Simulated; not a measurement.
# Cd2Yb4Se8, r2SCAN: a self-consistent calculation at fixed positions

Program: an electronic-structure code (development build), plane waves with its own PAW datasets. The cell is strained, with displaced atoms. It was generated, and needn't be a real material.

## Input

Lengths are in Å, energies in eV and positions fractional. Keys for the starting density, mixing and convergence are left out.

```yaml
crystal:
  lattice:
    - [-0.036424, 5.715206, 5.813832]
    - [5.736573, -0.028805, 5.806213]
    - [5.744337, 5.71535, -0.036568]
  atoms:
    - { symbol: Cd, position: [0.004627, 0.017641, 0.981297] }
    - { symbol: Cd, position: [0.25979, 0.264726, 0.225092] }
    - { symbol: Yb, position: [0.619407, 0.611593, 0.64692] }
    - { symbol: Yb, position: [0.135644, 0.621935, 0.624603] }
    - { symbol: Yb, position: [0.60264, 0.644026, 0.137193] }
    - { symbol: Yb, position: [0.623863, 0.113092, 0.632813] }
    - { symbol: Se, position: [0.376084, 0.391309, 0.358825] }
    - { symbol: Se, position: [0.379163, 0.883463, 0.863565] }
    - { symbol: Se, position: [0.37615, 0.376857, 0.861548] }
    - { symbol: Se, position: [0.858766, 0.405282, 0.864306] }
    - { symbol: Se, position: [0.881776, 0.395582, 0.348741] }
    - { symbol: Se, position: [0.867154, 0.884188, 0.857167] }
    - { symbol: Se, position: [0.384054, 0.856572, 0.374023] }
    - { symbol: Se, position: [0.870468, 0.86594, 0.392547] }
kpoints:
  mp_grid: { grid: [3, 3, 3], shift: [0.0, 0.0, 0.0] }
magnetization:
  spin_polarized: false
scf:
  occupations: { method: fermi_dirac }
  lower_state_search: standard
hamiltonian:
  pseudopotentials: { kind: paw }
  xc: r2scan
basis:
  ecutwfc: 500
```

## Result

- Free energy: -115604.9222 eV per cell, -8257.4944 eV per atom (its zero depends on the PAW datasets)
- Energy extrapolated to zero smearing: -115604.5781 eV per cell
- Valence electrons: 264
- k-points at the start of the run: 14
- Spin: not polarised

Electrons near each atom are the smooth valence density's integral over a sphere (radii in Å: Cd 1.40, Yb 1.40, Se 1.40). The spheres may overlap, only waves up to 11 Å⁻¹ are summed, and the values aren't ionic charges.

| Atom | Electrons |
|---|---|
| Cd 1 | 18.72 |
| Cd 2 | 18.83 |
| Yb 3 | 21.98 |
| Yb 4 | 21.95 |
| Yb 5 | 22.00 |
| Yb 6 | 21.97 |
| Se 7 | 15.14 |
| Se 8 | 15.19 |
| Se 9 | 15.25 |
| Se 10 | 15.17 |
| Se 11 | 15.07 |
| Se 12 | 15.15 |
| Se 13 | 15.16 |
| Se 14 | 15.06 |

Long-wave Fourier components of the smooth valence density, as the integral over the cell of the density times exp(-iG·r), in electrons:

| h k l | d, Å | Re | Im |
|---|---|---|---|
| 1 0 0 | 6.681 | -19.8 | 10.5 |
| 0 0 1 | 6.681 | -9.80 | 18.3 |
| 0 1 0 | 6.670 | -17.7 | 17.2 |
| 1 1 1 | 6.626 | -16.2 | -15.2 |
| 1 1 0 | 5.828 | -1.02 | 0.49 |
| 0 1 1 | 5.758 | 1.65 | -1.13 |
| 1 0 1 | 5.730 | -6.03 | -0.31 |
| 1 0 -1 | 4.112 | 31.5 | -3.41 |
| 0 1 -1 | 4.096 | 29.9 | -13.7 |
| 1 2 1 | 4.081 | 31.5 | -10.8 |
| 2 1 1 | 4.076 | 31.5 | 3.69 |
| 1 -1 0 | 4.072 | 31.4 | 8.00 |
| 1 1 2 | 4.051 | 31.8 | 8.53 |
| 1 1 -1 | 3.516 | 35.7 | -45.7 |

This state isn't known to be the ground state.
